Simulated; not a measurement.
# Si2Ru2Tb, revPBE with spin-orbit coupling: a self-consistent calculation at fixed positions

Program: an electronic-structure code (development build), plane waves with its own PAW datasets. The cell is a known structure type with other elements put in, then strained and with its atoms displaced. It was generated, and needn't be a real material.

## Input

Lengths are in Å, energies in eV and positions fractional. Keys for the starting density, mixing and convergence are left out.

```yaml
crystal:
  lattice:
    - [-0.02076, 4.270197, -0.096554]
    - [4.189864, -0.02076, -0.025257]
    - [2.114259, 2.238285, -4.971709]
  atoms:
    - { symbol: Si, position: [0.346961, 0.333475, 0.27889] }
    - { symbol: Si, position: [0.631182, 0.622336, 0.742308] }
    - { symbol: Ru, position: [0.742376, 0.238617, 0.51003], spin: 2, spin_axis: [0.36154, 0.38275, -0.85017] }
    - { symbol: Ru, position: [0.262302, 0.750426, 0.490934], spin: -2, spin_axis: [0.36154, 0.38275, -0.85017] }
    - { symbol: Tb, position: [0.027995, 0.002457, 0.990683], spin: 6, spin_axis: [0.36154, 0.38275, -0.85017] }
kpoints:
  mp_grid: { grid: [5, 5, 4], shift: [0.5, 0.0, 0.0] }
magnetization:
  noncollinear: true
  spin_orbit: true
scf:
  occupations: { method: fermi_dirac, width: 0.0273 }
hamiltonian:
  pseudopotentials: { kind: paw_fr }
  xc: revpbe
basis:
  ecutwfc: 420
```

## Result

- Free energy: -23013.6757 eV per cell, -4602.7351 eV per atom (its zero depends on the PAW datasets)
- Energy extrapolated to zero smearing: -23013.6673 eV per cell
- Valence electrons: 59
- k-points at the start of the run: 100
- Spin: spinor wavefunctions
- Total spin moment of the cell: about (0.0, -0.1, -5.9) μB

Electrons near each atom are the smooth valence density's integral over a sphere (radii in Å: Si 1.40, Ru 1.40, Tb 1.40). The spheres may overlap, only waves up to 11 Å⁻¹ are summed, and the values aren't ionic charges. The spin moments are the program's own, under a smooth weight round each atom that overlaps its neighbours', so an atom can show some of a neighbour's spin and they needn't add up to the total.

| Atom | Electrons | Spin moment (x, y, z), μB |
|---|---|---|
| Si 1 | 3.94 | 0.00, 0.00, 0.00 |
| Si 2 | 3.78 | 0.00, 0.00, 0.00 |
| Ru 3 | 15.40 | 0.00, 0.00, -0.03 |
| Ru 4 | 15.41 | 0.00, 0.00, -0.02 |
| Tb 5 | 16.67 | 0.01, -0.09, -5.58 |

Long-wave Fourier components of the smooth valence density, as its integral over the cell times exp(-iG·r), in electrons:

| h k l | d, Å | Re | Im |
|---|---|---|---|
| 0 0 1 | 4.907 | -11.7 | 1.01 |
| 1 0 1 | 3.980 | 11.0 | -1.64 |
| 0 1 1 | 3.870 | 11.5 | 0.41 |
| 1 0 0 | 3.849 | 9.56 | -2.53 |
| 0 1 0 | 3.836 | 12.2 | -0.50 |
| 1 -1 0 | 3.005 | -5.85 | -1.06 |
| 1 1 1 | 2.974 | -5.82 | -1.52 |
| 1 0 2 | 2.655 | 12.5 | -0.70 |
| 0 1 2 | 2.594 | 9.76 | 1.01 |
| 1 1 2 | 2.591 | 26.7 | -0.56 |
| 1 -1 1 | 2.590 | 26.5 | -1.87 |
| 0 1 -1 | 2.563 | 9.45 | -0.58 |
| 1 0 -1 | 2.540 | 12.7 | -2.20 |
| 1 -1 -1 | 2.536 | 25.7 | -2.88 |

This state isn't known to be the ground state. An open f shell has many self-consistent states, and a run often ends in a higher one.
